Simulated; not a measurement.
# AgKSe2, PBE: a self-consistent calculation at fixed positions

Program: an electronic-structure code (development build), plane waves with its own PAW datasets. The cell is a known structure type with other elements put in, then strained and with its atoms displaced. It was generated, and needn't be a real material.

## Input

Lengths are in Å, energies in eV and positions fractional. Keys for the starting density, mixing and convergence are left out.

```yaml
crystal:
  lattice:
    - [1.952705, 3.364999, 0.013768]
    - [-1.956477, 3.367176, 0.016197]
    - [-0.003484, -2.210288, 7.54021]
  atoms:
    - { symbol: Ag, position: [0.151869, 0.166778, 0.46739] }
    - { symbol: K, position: [0.005724, 0.987257, 0.995516] }
    - { symbol: Se, position: [0.278869, 0.268508, 0.815054] }
    - { symbol: Se, position: [0.750039, 0.738561, 0.201081] }
kpoints:
  mp_grid: { grid: [5, 5, 3], shift: [0.5, 0.5, 0.0] }
magnetization:
  spin_polarized: false
scf:
  occupations: { method: fermi_dirac }
  lower_state_search: "off"
hamiltonian:
  pseudopotentials: { kind: paw }
  xc: pbe
basis:
  ecutwfc: 420
```

## Result

- Free energy: -20064.1869 eV per cell, -5016.0467 eV per atom (its zero depends on the PAW datasets)
- Energy extrapolated to zero smearing: -20064.1069 eV per cell
- Valence electrons: 60
- k-points at the start of the run: 38
- Spin: not polarised

Electrons near each atom are the smooth valence density's integral over a sphere (radii in Å: Ag 1.40, K 1.40, Se 1.40). The spheres may overlap, only waves up to 11 Å⁻¹ are summed, and the values aren't ionic charges.

| Atom | Electrons |
|---|---|
| Ag 1 | 17.83 |
| K 2 | 8.31 |
| Se 3 | 14.96 |
| Se 4 | 14.88 |

Long-wave Fourier components of the smooth valence density, as its integral over the cell times exp(-iG·r), in electrons:

| h k l | d, Å | Re | Im |
|---|---|---|---|
| 0 0 1 | 7.550 | 1.19 | -3.87 |
| 0 0 2 | 3.775 | 0.74 | 7.98 |
| 0 1 0 | 3.348 | 10.1 | -11.3 |
| 1 0 0 | 3.344 | 11.3 | -11.1 |
| 1 1 -1 | 3.325 | 9.53 | 11.2 |
| 0 1 -1 | 3.236 | -20.7 | 12.3 |
| 1 0 -1 | 3.235 | -21.8 | 12.7 |
| 1 1 0 | 3.234 | -22.4 | -9.30 |
| 0 1 1 | 2.911 | 15.8 | 8.33 |
| 1 0 1 | 2.906 | 14.8 | 5.63 |
| 1 1 -2 | 2.882 | 14.0 | -8.43 |
| 1 1 1 | 2.713 | -3.14 | 13.4 |
| 1 0 -2 | 2.704 | -4.89 | -11.9 |
| 0 1 -2 | 2.703 | -5.86 | -12.4 |

This state isn't known to be the ground state.
